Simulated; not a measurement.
# Br6Cr2Cs2, PBE: a self-consistent calculation at fixed positions

Program: an electronic-structure code (development build), plane waves with its own PAW datasets. The cell is strained, with displaced atoms. It was generated, and needn't be a real material.

## Input

Lengths are in Å, energies in eV and positions fractional. Keys for the starting density, mixing and convergence are left out.

```yaml
crystal:
  lattice:
    - [3.759562, 6.506832, 0.005446]
    - [-3.745848, 6.498915, -0.001436]
    - [0.005901, 0.001985, 6.444814]
  atoms:
    - { symbol: Br, position: [0.152779, 0.67963, 0.316035] }
    - { symbol: Br, position: [0.33055, 0.807165, 0.77535] }
    - { symbol: Br, position: [0.178242, 0.144606, 0.277862] }
    - { symbol: Br, position: [0.813419, 0.346568, 0.782181] }
    - { symbol: Br, position: [0.679801, 0.170406, 0.258916] }
    - { symbol: Br, position: [0.81681, 0.833583, 0.756146] }
    - { symbol: Cr, position: [0.000955, 0.035759, 0.990136] }
    - { symbol: Cr, position: [0.016441, 0.995745, 0.499418] }
    - { symbol: Cs, position: [0.345669, 0.3051, 0.764643] }
    - { symbol: Cs, position: [0.662842, 0.694081, 0.229046] }
kpoints:
  mp_grid: { grid: [3, 3, 3], shift: [0.5, 0.0, 0.5] }
magnetization:
  spin_polarized: false
scf:
  occupations: { method: fermi_dirac }
  lower_state_search: "off"
hamiltonian:
  pseudopotentials: { kind: paw }
  xc: pbe
basis:
  ecutwfc: 420
```

## Result

- Free energy: -34803.3962 eV per cell, -3480.3396 eV per atom (its zero depends on the PAW datasets)
- Energy extrapolated to zero smearing: -34803.1330 eV per cell
- Valence electrons: 88
- k-points at the start of the run: 14
- Spin: not polarised

Electrons near each atom are the smooth valence density's integral over a sphere (radii in Å: Br 1.40, Cr 1.40, Cs 1.40). The spheres may overlap, only waves up to 11 Å⁻¹ are summed, and the values aren't ionic charges.

| Atom | Electrons |
|---|---|
| Br 1 | 6.13 |
| Br 2 | 6.09 |
| Br 3 | 6.13 |
| Br 4 | 6.11 |
| Br 5 | 6.08 |
| Br 6 | 6.05 |
| Cr 7 | 12.98 |
| Cr 8 | 13.09 |
| Cs 9 | 6.68 |
| Cs 10 | 6.69 |

Long-wave Fourier components of the smooth valence density, as its integral over the cell times exp(-iG·r), in electrons:

| h k l | d, Å | Re | Im |
|---|---|---|---|
| 1 0 0 | 6.506 | 22.9 | -0.26 |
| 1 1 0 | 6.503 | 23.8 | -3.67 |
| 0 1 0 | 6.495 | 25.8 | -1.13 |
| 0 0 1 | 6.445 | 0.12 | 1.20 |
| 1 0 1 | 4.583 | -1.07 | 3.24 |
| 1 1 1 | 4.579 | -2.07 | -3.69 |
| 0 1 -1 | 4.578 | -2.19 | -2.23 |
| 1 1 -1 | 4.576 | 0.32 | -4.98 |
| 1 0 -1 | 4.574 | -2.73 | 4.45 |
| 0 1 1 | 4.572 | 0.76 | -4.69 |
| 2 1 0 | 3.757 | 21.3 | -4.70 |
| 1 -1 0 | 3.753 | 21.1 | -0.40 |
| 1 2 0 | 3.751 | 20.0 | -5.35 |
| 2 0 0 | 3.253 | 5.07 | -2.62 |

This state isn't known to be the ground state.
